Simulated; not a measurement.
# Hg2Sr4Se4, PBE0: a self-consistent calculation at fixed positions

Program: an electronic-structure code (development build), plane waves with its own PAW datasets. The cell is a known structure type with other elements put in, at an estimated volume. It was generated, and needn't be a real material.

## Input

Lengths are in Å, energies in eV and positions fractional. Keys for the starting density, mixing and convergence are left out.

```yaml
crystal:
  lattice:
    - [7.760518, 0.0, 0.0]
    - [0.0, 9.794586, 0.0]
    - [0.0, 0.0, 4.466927]
  atoms:
    - { symbol: Hg, position: [0.5, 0.5, 0.0] }
    - { symbol: Hg, position: [0.0, 0.0, 0.0] }
    - { symbol: Sr, position: [0.39222, 0.83311, 0.5] }
    - { symbol: Sr, position: [0.60778, 0.16689, 0.5] }
    - { symbol: Sr, position: [0.89222, 0.66689, 0.5] }
    - { symbol: Sr, position: [0.10778, 0.33311, 0.5] }
    - { symbol: Se, position: [0.23025, 0.59445, 0.0] }
    - { symbol: Se, position: [0.76975, 0.40555, 0.0] }
    - { symbol: Se, position: [0.73025, 0.90555, 0.0] }
    - { symbol: Se, position: [0.26975, 0.09445, 0.0] }
kpoints:
  mp_grid: { grid: [2, 1, 3], shift: [0, 0, 0] }
magnetization:
  spin_polarized: false
scf:
  occupations: { method: fermi_dirac }
hamiltonian:
  pseudopotentials: { kind: paw }
  xc: pbe0
basis:
  ecutwfc: 420
```

## Result

The hybrid ran on the mesh above. Its free energy and density were then corrected to a 3×2×4 mesh, by adding the change that a PBE run showed between the two meshes.

- Free energy: -63703.0528 eV per cell, -6370.3053 eV per atom (its zero depends on the PAW datasets)
- Valence electrons: 144
- k-points at the start of the run: 4
- Spin: not polarised

Electrons near each atom are the smooth valence density's integral over a sphere (radii in Å: Hg 1.40, Sr 1.40, Se 1.40). The spheres may overlap, only waves up to 11 Å⁻¹ are summed, and the values aren't ionic charges.

| Atom | Electrons |
|---|---|
| Hg 1 | 18.85 |
| Hg 2 | 18.85 |
| Sr 3 | 7.91 |
| Sr 4 | 7.91 |
| Sr 5 | 7.91 |
| Sr 6 | 7.91 |
| Se 7 | 15.19 |
| Se 8 | 15.19 |
| Se 9 | 15.19 |
| Se 10 | 15.19 |

Long-wave Fourier components of the smooth valence density, as its integral over the cell times exp(-iG·r), in electrons:

| h k l | d, Å | Re | Im |
|---|---|---|---|
| 1 1 0 | 6.083 | 17.4 | 0.00 |
| 1 -1 0 | 6.083 | 17.4 | 0.00 |
| 0 2 0 | 4.897 | 39.6 | 0.00 |
| 0 0 1 | 4.467 | 58.6 | 0.00 |
| 1 2 0 | 4.142 | -34.2 | 0.00 |
| 1 -2 0 | 4.142 | 34.2 | 0.00 |
| 2 0 0 | 3.880 | -14.0 | 0.00 |
| 2 1 0 | 3.607 | -11.6 | 0.00 |
| 2 -1 0 | 3.607 | 11.6 | 0.00 |
| 1 1 1 | 3.600 | 31.7 | 0.00 |
| 1 1 -1 | 3.600 | 31.7 | 0.00 |
| 1 -1 1 | 3.600 | 31.7 | 0.00 |
| 1 -1 -1 | 3.600 | 31.7 | 0.00 |
| 0 2 1 | 3.300 | 54.3 | 0.00 |

This state isn't known to be the ground state.
